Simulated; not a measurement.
# O6Li2Nb2, PBE: a self-consistent calculation at fixed positions

Program: an electronic-structure code (development build), plane waves with its own PAW datasets. The cell matches entry 8103744 of the Crystallography Open Database, at 1.014 times its volume per atom.

## Input

Lengths are in Å, energies in eV and positions fractional. Keys for the starting density, mixing and convergence are left out.

```yaml
crystal:
  lattice:
    - [2.580889, 4.470226, 0.0]
    - [-2.580889, 4.470226, 0.0]
    - [0.0, -2.98015, 4.637302]
  atoms:
    - { symbol: O, position: [0.12973, 0.38053, 0.24999] }
    - { symbol: O, position: [0.73973, 0.12973, 0.24999] }
    - { symbol: O, position: [0.38053, 0.73973, 0.24999] }
    - { symbol: O, position: [0.23973, 0.88053, 0.74999] }
    - { symbol: O, position: [0.88053, 0.62973, 0.74999] }
    - { symbol: O, position: [0.62973, 0.23973, 0.74999] }
    - { symbol: Li, position: [0.3014, 0.3014, 0.9042] }
    - { symbol: Li, position: [0.8014, 0.8014, 0.4042] }
    - { symbol: Nb, position: [0.0198, 0.0198, 0.0594] }
    - { symbol: Nb, position: [0.5198, 0.5198, 0.5594] }
kpoints:
  mp_grid: { grid: [4, 4, 4], shift: [0.0, 0.0, 0.5] }
magnetization:
  spin_polarized: false
scf:
  occupations: { method: fermi_dirac }
  lower_state_search: "off"
hamiltonian:
  pseudopotentials: { kind: paw }
  xc: pbe
basis:
  ecutwfc: 420
```

## Result

- Free energy: -12929.4681 eV per cell, -1292.9468 eV per atom (its zero depends on the PAW datasets)
- Energy extrapolated to zero smearing: -12929.4681 eV per cell
- Valence electrons: 68
- k-points at the start of the run: 10
- Spin: not polarised

Electrons near each atom are the smooth valence density's integral over a sphere (radii in Å: O 0.95, Li 1.40, Nb 1.40). The spheres may overlap, only waves up to 11 Å⁻¹ are summed, and the values aren't ionic charges.

| Atom | Electrons |
|---|---|
| O 1 | 5.77 |
| O 2 | 5.77 |
| O 3 | 5.77 |
| O 4 | 5.77 |
| O 5 | 5.77 |
| O 6 | 5.77 |
| Li 7 | 3.22 |
| Li 8 | 3.22 |
| Nb 9 | 12.10 |
| Nb 10 | 12.10 |

Long-wave Fourier components of the smooth valence density, as its integral over the cell times exp(-iG·r), in electrons:

| h k l | d, Å | Re | Im |
|---|---|---|---|
| 1 1 0 | 3.761 | 16.5 | -0.41 |
| 0 1 -1 | 3.761 | 16.5 | 0.41 |
| 1 0 -1 | 3.761 | 16.5 | 0.41 |
| 0 1 1 | 2.745 | 7.95 | -8.29 |
| 1 1 -2 | 2.745 | 7.95 | 8.29 |
| 1 0 1 | 2.745 | 7.95 | -8.29 |
| 1 2 -1 | 2.581 | 3.15 | 0.00 |
| 1 -1 0 | 2.581 | 3.15 | 0.00 |
| 2 1 -1 | 2.581 | 3.15 | 0.00 |
| 0 0 2 | 2.319 | -13.7 | -3.57 |
| 1 2 0 | 2.255 | 17.1 | 0.05 |
| 1 2 -2 | 2.255 | -17.1 | 0.05 |
| 1 -1 1 | 2.255 | 17.1 | 0.05 |
| 1 -1 -1 | 2.255 | -17.1 | 0.05 |

This state isn't known to be the ground state.
